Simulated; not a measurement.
# Zr2Br2, r2SCAN: a self-consistent calculation at fixed positions

Program: an electronic-structure code (development build), plane waves with its own PAW datasets. The cell is strained, with displaced atoms. It was generated, and needn't be a real material.

## Input

Lengths are in Å, energies in eV and positions fractional. Keys for the starting density, mixing and convergence are left out.

```yaml
crystal:
  lattice:
    - [3.672052, 0.034639, -0.08605]
    - [-1.806027, 3.053653, 0.034274]
    - [-2.055871, 0.979348, 9.70214]
  atoms:
    - { symbol: Zr, position: [0.226838, 0.807744, 0.646241] }
    - { symbol: Zr, position: [0.778253, 0.205302, 0.352639] }
    - { symbol: Br, position: [0.429003, 0.654315, 0.169194] }
    - { symbol: Br, position: [0.591825, 0.38569, 0.783967] }
kpoints:
  mp_grid: { grid: [6, 6, 2], shift: [0.5, 0.5, 0.5] }
magnetization:
  spin_polarized: false
scf:
  occupations: { method: fermi_dirac }
  lower_state_search: "off"
hamiltonian:
  pseudopotentials: { kind: paw }
  xc: r2scan
basis:
  ecutwfc: 500
```

## Result

- Free energy: -13978.3992 eV per cell, -3494.5998 eV per atom (its zero depends on the PAW datasets)
- Energy extrapolated to zero smearing: -13978.3712 eV per cell
- Valence electrons: 38
- k-points at the start of the run: 36
- Spin: not polarised

Electrons near each atom are the smooth valence density's integral over a sphere (radii in Å: Zr 1.40, Br 1.40). The spheres may overlap, only waves up to 11 Å⁻¹ are summed, and the values aren't ionic charges.

| Atom | Electrons |
|---|---|
| Zr 1 | 10.18 |
| Zr 2 | 9.83 |
| Br 3 | 6.24 |
| Br 4 | 6.52 |

Long-wave Fourier components of the smooth valence density, as its integral over the cell times exp(-iG·r), in electrons:

| h k l | d, Å | Re | Im |
|---|---|---|---|
| 0 0 1 | 9.654 | -8.95 | 0.60 |
| 0 0 2 | 4.827 | -11.6 | -2.26 |
| 0 0 3 | 3.218 | 6.66 | -2.31 |
| 1 0 0 | 3.142 | -3.38 | 0.28 |
| 1 0 -1 | 3.131 | -9.96 | 0.05 |
| 1 -1 -1 | 3.118 | -3.03 | 0.56 |
| 0 1 0 | 3.055 | -0.01 | 0.39 |
| 1 -1 0 | 3.030 | -9.23 | -0.23 |
| 0 1 1 | 3.001 | -8.39 | 0.45 |
| 1 -1 -2 | 2.908 | 3.43 | 1.12 |
| 1 0 1 | 2.863 | 3.60 | -0.39 |
| 1 0 -2 | 2.837 | 14.6 | -1.97 |
| 0 1 -1 | 2.832 | 1.45 | 0.98 |
| 0 1 2 | 2.707 | 12.8 | 0.45 |

This state isn't known to be the ground state.
